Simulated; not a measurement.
# Ti2S6K2, LDA: a self-consistent calculation at fixed positions

Program: an electronic-structure code (development build), plane waves with its own PAW datasets. The cell is a known structure type with other elements put in, at an estimated volume. It was generated, and needn't be a real material.

## Input

Lengths are in Å, energies in eV and positions fractional. Keys for the starting density, mixing and convergence are left out.

```yaml
crystal:
  lattice:
    - [6.694874, 0.0, 0.0]
    - [-3.347437, 5.797934, 0.0]
    - [0.0, 0.0, 5.745542]
  atoms:
    - { symbol: Ti, position: [0.0, 0.0, 0.0] }
    - { symbol: Ti, position: [0.0, 0.0, 0.5] }
    - { symbol: S, position: [0.1655, 0.331, 0.25] }
    - { symbol: S, position: [0.8345, 0.1655, 0.75] }
    - { symbol: S, position: [0.669, 0.8345, 0.25] }
    - { symbol: S, position: [0.8345, 0.669, 0.75] }
    - { symbol: S, position: [0.1655, 0.8345, 0.25] }
    - { symbol: S, position: [0.331, 0.1655, 0.75] }
    - { symbol: K, position: [0.3333, 0.6667, 0.75] }
    - { symbol: K, position: [0.6666, 0.3333, 0.25] }
kpoints:
  mp_grid: { grid: [3, 3, 3], shift: [0.0, 0.0, 0.5] }
magnetization:
  spin_polarized: false
scf:
  occupations: { method: fermi_dirac, width: 0.0218 }
  lower_state_search: "off"
hamiltonian:
  pseudopotentials: { kind: paw }
  xc: lda
basis:
  ecutwfc: 420
```

## Result

- Free energy: -13121.5420 eV per cell, -1312.1542 eV per atom (its zero depends on the PAW datasets)
- Energy extrapolated to zero smearing: -13121.5229 eV per cell
- Valence electrons: 78
- k-points at the start of the run: 8
- Spin: not polarised

Electrons near each atom are the smooth valence density's integral over a sphere (radii in Å: Ti 1.40, S 1.32, K 1.40). The spheres may overlap, only waves up to 11 Å⁻¹ are summed, and the values aren't ionic charges.

| Atom | Electrons |
|---|---|
| Ti 1 | 11.29 |
| Ti 2 | 11.29 |
| S 3 | 5.24 |
| S 4 | 5.24 |
| S 5 | 5.24 |
| S 6 | 5.24 |
| S 7 | 5.24 |
| S 8 | 5.24 |
| K 9 | 7.82 |
| K 10 | 7.82 |

Long-wave Fourier components of the smooth valence density, as its integral over the cell times exp(-iG·r), in electrons:

| h k l | d, Å | Re | Im |
|---|---|---|---|
| 0 1 0 | 5.798 | 18.1 | 0.00 |
| 1 0 0 | 5.798 | 18.1 | 0.00 |
| 1 -1 0 | 5.798 | 18.1 | 0.00 |
| 0 1 1 | 4.081 | -4.36 | 0.00 |
| 0 1 -1 | 4.081 | 4.36 | 0.00 |
| 1 0 1 | 4.081 | 4.36 | 0.00 |
| 1 0 -1 | 4.081 | -4.36 | 0.00 |
| 1 -1 1 | 4.081 | -4.36 | 0.00 |
| 1 -1 -1 | 4.081 | 4.36 | 0.00 |
| 1 1 0 | 3.347 | 20.4 | 0.00 |
| 1 -2 0 | 3.347 | 20.4 | 0.00 |
| 2 -1 0 | 3.347 | 20.4 | 0.01 |
| 0 2 0 | 2.899 | 1.93 | 0.00 |
| 2 0 0 | 2.899 | 1.93 | 0.00 |

This state isn't known to be the ground state.
